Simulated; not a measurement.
# Zn2K3Bi7, PBE: a self-consistent calculation at fixed positions

Program: an electronic-structure code (development build), plane waves with its own PAW datasets. The cell is a known structure type with other elements put in, at an estimated volume. It was generated, and needn't be a real material.

## Input

Lengths are in Å, energies in eV and positions fractional. Keys for the starting density, mixing and convergence are left out.

```yaml
crystal:
  lattice:
    - [0.0, 4.819863, 0.0]
    - [4.819863, 0.0, 0.0]
    - [2.409932, 2.409932, -12.586451]
  atoms:
    - { symbol: Zn, position: [0.094, 0.094, 0.812] }
    - { symbol: Zn, position: [0.906, 0.906, 0.188] }
    - { symbol: K, position: [0.5, 0.5, 0.0] }
    - { symbol: Bi, position: [0.0, 0.0, 0.0] }
    - { symbol: Bi, position: [0.188, 0.188, 0.624] }
    - { symbol: Bi, position: [0.812, 0.812, 0.376] }
    - { symbol: K, position: [0.312, 0.312, 0.376] }
    - { symbol: K, position: [0.688, 0.688, 0.624] }
    - { symbol: Bi, position: [0.594, 0.094, 0.812] }
    - { symbol: Bi, position: [0.094, 0.594, 0.812] }
    - { symbol: Bi, position: [0.406, 0.906, 0.188] }
    - { symbol: Bi, position: [0.906, 0.406, 0.188] }
kpoints:
  mp_grid: { grid: [4, 4, 2], shift: [0.0, 0.0, 0.5] }
magnetization:
  spin_polarized: false
scf:
  occupations: { method: fermi_dirac }
  lower_state_search: "off"
hamiltonian:
  pseudopotentials: { kind: paw }
  xc: pbe
basis:
  ecutwfc: 420
```

## Result

- Free energy: -98016.0622 eV per cell, -8168.0052 eV per atom (its zero depends on the PAW datasets)
- Energy extrapolated to zero smearing: -98015.9859 eV per cell
- Valence electrons: 156
- k-points at the start of the run: 10
- Spin: not polarised

Electrons near each atom are the smooth valence density's integral over a sphere (radii in Å: Zn 1.40, K 1.40, Bi 1.40). The spheres may overlap, only waves up to 11 Å⁻¹ are summed, and the values aren't ionic charges.

| Atom | Electrons |
|---|---|
| Zn 1 | 12.57 |
| Zn 2 | 12.57 |
| K 3 | 7.97 |
| Bi 4 | 13.19 |
| Bi 5 | 13.04 |
| Bi 6 | 13.04 |
| K 7 | 7.95 |
| K 8 | 7.95 |
| Bi 9 | 13.13 |
| Bi 10 | 13.13 |
| Bi 11 | 13.13 |
| Bi 12 | 13.13 |

Long-wave Fourier components of the smooth valence density, as its integral over the cell times exp(-iG·r), in electrons:

| h k l | d, Å | Re | Im |
|---|---|---|---|
| 0 0 1 | 12.586 | 20.9 | 0.00 |
| 0 0 2 | 6.293 | -30.8 | 0.00 |
| 0 1 0 | 4.734 | 24.7 | 0.00 |
| 0 1 1 | 4.734 | 24.7 | 0.00 |
| 1 0 0 | 4.734 | 24.7 | 0.00 |
| 1 0 1 | 4.734 | 24.7 | 0.00 |
| 0 0 3 | 4.196 | -16.2 | 0.00 |
| 0 1 -1 | 4.179 | -7.38 | 0.00 |
| 1 0 -1 | 4.179 | -7.38 | 0.00 |
| 0 1 2 | 4.179 | -7.38 | 0.00 |
| 1 0 2 | 4.179 | -7.38 | 0.00 |
| 0 1 3 | 3.482 | -7.86 | 0.00 |
| 0 1 -2 | 3.482 | -7.85 | 0.00 |
| 1 0 3 | 3.482 | -7.86 | 0.00 |

This state isn't known to be the ground state.
